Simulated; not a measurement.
# BeRb3Cr2F8, a composed functional: a self-consistent calculation at fixed positions

Program: an electronic-structure code (development build), plane waves with its own PAW datasets. The cell is disordered. It was generated, and needn't be a real material.

## Input

Lengths are in Å, energies in eV and positions fractional. Keys for the starting density, mixing and convergence are left out.

```yaml
crystal:
  lattice:
    - [5.811529, -0.495253, 0.058976]
    - [-0.051261, 5.928236, 0.065378]
    - [-0.545413, 0.337723, 6.528889]
  atoms:
    - { symbol: Be, position: [0.360431, 0.913151, 0.512997] }
    - { symbol: Rb, position: [0.85822, 0.844555, 0.457169] }
    - { symbol: Rb, position: [0.785582, 0.360627, 0.127044] }
    - { symbol: Rb, position: [0.241787, 0.103954, 0.886075] }
    - { symbol: Cr, position: [0.724453, 0.892384, 0.911234] }
    - { symbol: Cr, position: [0.62206, 0.276328, 0.578086] }
    - { symbol: F, position: [0.341035, 0.162008, 0.317892] }
    - { symbol: F, position: [0.159044, 0.608798, 0.69091] }
    - { symbol: F, position: [0.95218, 0.397844, 0.721257] }
    - { symbol: F, position: [0.398545, 0.589538, 0.276642] }
    - { symbol: F, position: [0.014661, 0.769589, 0.098056] }
    - { symbol: F, position: [0.225808, 0.495603, 0.069437] }
    - { symbol: F, position: [0.938512, 0.641202, 0.825404] }
    - { symbol: F, position: [0.467415, 0.654398, 0.039703] }
kpoints:
  mp_grid: { grid: [3, 3, 3], shift: [0.5, 0.5, 0.5] }
magnetization:
  spin_polarized: false
scf:
  occupations: { method: methfessel_paxton, width: 0.0162 }
  lower_state_search: "off"
hamiltonian:
  pseudopotentials: { kind: paw }
  xc: { exchange: { rpbe: 0.54, b88: 0.46 }, correlation: pbe }
basis:
  ecutwfc: 420
```

## Result

- Free energy: -23147.5966 eV per cell, -1653.3998 eV per atom (its zero depends on the PAW datasets)
- Energy extrapolated to zero smearing: -23147.5966 eV per cell
- Valence electrons: 113
- k-points at the start of the run: 14
- Spin: not polarised

Electrons near each atom are the smooth valence density's integral over a sphere (radii in Å: Be 1.31, Rb 1.40, Cr 1.40, F 0.96). The spheres may overlap, only waves up to 11 Å⁻¹ are summed, and the values aren't ionic charges.

| Atom | Electrons |
|---|---|
| Be 1 | 1.38 |
| Rb 2 | 7.55 |
| Rb 3 | 7.53 |
| Rb 4 | 7.54 |
| Cr 5 | 12.94 |
| Cr 6 | 12.84 |
| F 7 | 6.64 |
| F 8 | 6.69 |
| F 9 | 6.73 |
| F 10 | 6.65 |
| F 11 | 6.68 |
| F 12 | 6.71 |
| F 13 | 6.75 |
| F 14 | 6.69 |

Long-wave Fourier components of the smooth valence density, as its integral over the cell times exp(-iG·r), in electrons:

| h k l | d, Å | Re | Im |
|---|---|---|---|
| 0 0 1 | 6.530 | 15.3 | 8.12 |
| 0 1 0 | 5.894 | -12.5 | 7.47 |
| 1 0 0 | 5.792 | 2.84 | 5.75 |
| 0 1 1 | 4.503 | -1.43 | 19.0 |
| 1 0 -1 | 4.496 | 17.7 | -16.6 |
| 1 -1 0 | 4.328 | -4.26 | -3.39 |
| 0 1 -1 | 4.258 | -3.00 | 16.3 |
| 1 0 1 | 4.187 | -4.50 | 9.26 |
| 1 1 0 | 3.959 | -4.63 | 21.9 |
| 1 -1 -1 | 3.777 | 5.07 | 28.0 |
| 1 -1 1 | 3.460 | 9.35 | 1.00 |
| 1 1 -1 | 3.402 | -5.07 | 9.06 |
| 1 1 1 | 3.369 | -11.5 | -15.9 |
| 0 0 2 | 3.265 | 3.14 | -4.74 |

This state isn't known to be the ground state.
